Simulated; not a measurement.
# Ge2Ru2, PBE: a self-consistent calculation at fixed positions

Program: an electronic-structure code (development build), plane waves with its own PAW datasets. The cell is a crystal's, with a point defect. It was generated, and needn't be a real material.

## Input

Lengths are in Å, energies in eV and positions fractional. Keys for the starting density, mixing and convergence are left out.

```yaml
crystal:
  lattice:
    - [0.020626, 4.191075, -0.013627]
    - [4.110844, 0.020626, 0.078989]
    - [1.973649, 2.121737, -4.779384]
  atoms:
    - { symbol: Ge, position: [0.365572, 0.389481, 0.263711] }
    - { symbol: Ge, position: [0.656718, 0.623356, 0.753584] }
    - { symbol: Ru, position: [0.75306, 0.27921, 0.490567] }
    - { symbol: Ru, position: [0.269628, 0.754404, 0.511443] }
kpoints:
  mp_grid: { grid: [5, 5, 4], shift: [0.0, 0.0, 0.5] }
magnetization:
  spin_polarized: false
scf:
  occupations: { method: fermi_dirac }
  lower_state_search: "off"
hamiltonian:
  pseudopotentials: { kind: paw }
  xc: pbe
basis:
  ecutwfc: 420
```

## Result

- Free energy: -20345.6775 eV per cell, -5086.4194 eV per atom (its zero depends on the PAW datasets)
- Energy extrapolated to zero smearing: -20345.5880 eV per cell
- Valence electrons: 60
- k-points at the start of the run: 50
- Spin: not polarised

Electrons near each atom are the smooth valence density's integral over a sphere (radii in Å: Ge 1.40, Ru 1.40). The spheres may overlap, only waves up to 11 Å⁻¹ are summed, and the values aren't ionic charges.

| Atom | Electrons |
|---|---|
| Ge 1 | 13.60 |
| Ge 2 | 13.50 |
| Ru 3 | 15.33 |
| Ru 4 | 15.33 |

Long-wave Fourier components of the smooth valence density, as the integral over the cell of the density times exp(-iG·r), in electrons:

| h k l | d, Å | Re | Im |
|---|---|---|---|
| 0 0 1 | 4.809 | -26.6 | 0.20 |
| 1 0 1 | 3.852 | -14.0 | 1.88 |
| 1 0 0 | 3.832 | -14.4 | 1.01 |
| 0 1 0 | 3.832 | -17.9 | 0.84 |
| 0 1 1 | 3.727 | -13.5 | 1.28 |
| 1 1 1 | 2.949 | 0.20 | 0.33 |
| 1 -1 0 | 2.919 | 0.06 | -1.21 |
| 0 1 -1 | 2.576 | 14.7 | -0.07 |
| 1 0 2 | 2.555 | 8.53 | -1.81 |
| 1 1 0 | 2.540 | 14.6 | -2.70 |
| 1 0 -1 | 2.538 | 14.0 | -0.23 |
| 1 -1 1 | 2.532 | 18.4 | 0.23 |
| 1 1 2 | 2.489 | 15.6 | -3.02 |
| 0 1 2 | 2.482 | 14.2 | -2.09 |

This state isn't known to be the ground state.
